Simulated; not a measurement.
# O3PbTi, r2SCAN +U with spin-orbit coupling: a self-consistent calculation at fixed positions

Program: an electronic-structure code (development build), plane waves with its own PAW datasets. The cell is strained, with displaced atoms. It was generated, and needn't be a real material.

## Input

Lengths are in Å, energies in eV and positions fractional. Keys for the starting density, mixing and convergence are left out.

```yaml
crystal:
  lattice:
    - [3.84763783, 0.00480707, 0.00546547]
    - [0.00480707, 3.86562216, 0.00041246]
    - [0.00578873, 0.00043686, 4.05652509]
  atoms:
    - { symbol: O, position: [0.49742067, 0.00020571, 0.61562724] }
    - { symbol: O, position: [0.00124202, 0.4998822, 0.61285127] }
    - { symbol: O, position: [0.50188659, 0.4984088, 0.12743878] }
    - { symbol: Pb, position: [0.99743883, 0.00051367, 0.99431143] }
    - { symbol: Ti, position: [0.50282836, 0.49710559, 0.53233506], spin: 1, spin_axis: [0.00143, 0.00011, 1.0] }
kpoints:
  mp_grid: { grid: [5, 5, 5], shift: [0.0, 0.0, 0.5] }
magnetization:
  noncollinear: true
  spin_orbit: true
scf:
  occupations: { method: fermi_dirac }
hamiltonian:
  pseudopotentials: { kind: paw_fr }
  xc: r2scan
  hubbard:
    projectors: all-electron-ortho-atomic
    sites: [{ species: Ti, l: d, u_eff: 1.54 }]
basis:
  ecutwfc: 500
```

## Result

- Free energy: -16099.7095 eV per cell, -3219.9419 eV per atom (its zero depends on the PAW datasets)
- Energy extrapolated to zero smearing: -16099.7095 eV per cell
- Valence electrons: 44
- k-points at the start of the run: 125
- Spin: spinor wavefunctions, with every site's spin moment under 0.01 μB

Electrons near each atom are the smooth valence density's integral over a sphere (radii in Å: O 0.95, Pb 1.40, Ti 1.40). The spheres may overlap, only waves up to 11 Å⁻¹ are summed, and the values aren't ionic charges.

| Atom | Electrons |
|---|---|
| O 1 | 5.78 |
| O 2 | 5.79 |
| O 3 | 5.85 |
| Pb 4 | 11.90 |
| Ti 5 | 12.57 |

Eigenvalues of the Hubbard occupation matrices (spin and orbital together):

- Ti 5 3d: 0.14 0.14 0.21 0.21 0.21 0.21 0.27 0.27 0.31 0.31

Long-wave Fourier components of the smooth valence density, as the integral over the cell of the density times exp(-iG·r), in electrons:

| h k l | d, Å | Re | Im |
|---|---|---|---|
| 0 0 1 | 4.056 | -3.22 | 5.12 |
| 0 1 0 | 3.866 | -4.31 | -0.25 |
| 1 0 0 | 3.848 | -4.30 | 0.23 |
| 0 1 1 | 2.799 | 10.6 | 2.09 |
| 0 1 -1 | 2.798 | 10.6 | -1.94 |
| 1 0 1 | 2.796 | 10.6 | 2.01 |
| 1 0 -1 | 2.788 | 10.4 | -1.79 |
| 1 1 0 | 2.730 | 9.10 | 0.05 |
| 1 -1 0 | 2.724 | 9.07 | -0.24 |
| 1 1 1 | 2.267 | 7.74 | -5.97 |
| 1 -1 1 | 2.263 | 7.72 | -5.77 |
| 1 1 -1 | 2.263 | 7.70 | 6.12 |
| 1 -1 -1 | 2.259 | 7.69 | 6.30 |
| 0 0 2 | 2.028 | 9.52 | -11.0 |

This state isn't known to be the ground state.
